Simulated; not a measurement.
# F6Cs2NaTb, PBE: a self-consistent calculation at fixed positions

Program: an electronic-structure code (development build), plane waves with its own PAW datasets. The cell is a known structure type with other elements put in, then strained and with its atoms displaced. It was generated, and needn't be a real material.

## Input

Lengths are in Å, energies in eV and positions fractional. Keys for the starting density, mixing and convergence are left out.

```yaml
crystal:
  lattice:
    - [-0.015644, 4.717376, 4.737016]
    - [4.608175, 0.068777, 4.652595]
    - [4.657603, 4.682383, 0.019349]
  atoms:
    - { symbol: F, position: [0.78295, 0.246264, 0.209911] }
    - { symbol: F, position: [0.239298, 0.747023, 0.253979] }
    - { symbol: F, position: [0.272877, 0.712996, 0.735845] }
    - { symbol: F, position: [0.745515, 0.23551, 0.773707] }
    - { symbol: F, position: [0.251004, 0.249754, 0.733814] }
    - { symbol: F, position: [0.703917, 0.786439, 0.256581] }
    - { symbol: Cs, position: [0.21648, 0.266422, 0.229732] }
    - { symbol: Cs, position: [0.74414, 0.757154, 0.770815] }
    - { symbol: Na, position: [0.519567, 0.512836, 0.507577] }
    - { symbol: Tb, position: [0.015758, 0.003796, 0.990097] }
kpoints:
  mp_grid: { grid: [4, 4, 4], shift: [0.0, 0.5, 0.5] }
magnetization:
  spin_polarized: false
scf:
  occupations: { method: fermi_dirac }
  lower_state_search: "off"
hamiltonian:
  pseudopotentials: { kind: paw }
  xc: pbe
basis:
  ecutwfc: 420
```

## Result

- Free energy: -27631.1502 eV per cell, -2763.1150 eV per atom (its zero depends on the PAW datasets)
- Energy extrapolated to zero smearing: -27630.7019 eV per cell
- Valence electrons: 88
- k-points at the start of the run: 32
- Spin: not polarised

Electrons near each atom are the smooth valence density's integral over a sphere (radii in Å: F 0.96, Cs 1.40, Na 1.40, Tb 1.40). The spheres may overlap, only waves up to 11 Å⁻¹ are summed, and the values aren't ionic charges.

| Atom | Electrons |
|---|---|
| F 1 | 6.70 |
| F 2 | 6.67 |
| F 3 | 6.68 |
| F 4 | 6.68 |
| F 5 | 6.67 |
| F 6 | 6.67 |
| Cs 7 | 6.69 |
| Cs 8 | 6.69 |
| Na 9 | 8.53 |
| Tb 10 | 16.76 |

Long-wave Fourier components of the smooth valence density, as its integral over the cell times exp(-iG·r), in electrons:

| h k l | d, Å | Re | Im |
|---|---|---|---|
| 1 0 0 | 5.436 | 7.40 | -0.80 |
| 1 1 1 | 5.412 | 5.98 | 0.94 |
| 0 0 1 | 5.383 | 10.1 | 1.43 |
| 0 1 0 | 5.307 | 7.87 | 0.05 |
| 1 1 0 | 4.684 | 24.0 | -3.54 |
| 1 0 1 | 4.665 | 24.5 | -0.47 |
| 0 1 1 | 4.640 | 24.7 | -4.94 |
| 2 1 1 | 3.343 | 14.3 | -7.00 |
| 1 0 -1 | 3.320 | 15.6 | 2.63 |
| 1 1 2 | 3.302 | 14.6 | -3.24 |
| 1 -1 0 | 3.277 | 14.3 | 6.58 |
| 1 2 1 | 3.273 | 14.8 | -4.89 |
| 0 1 -1 | 3.269 | 14.6 | -2.24 |
| 2 1 0 | 2.848 | 7.62 | -0.61 |

This state isn't known to be the ground state.
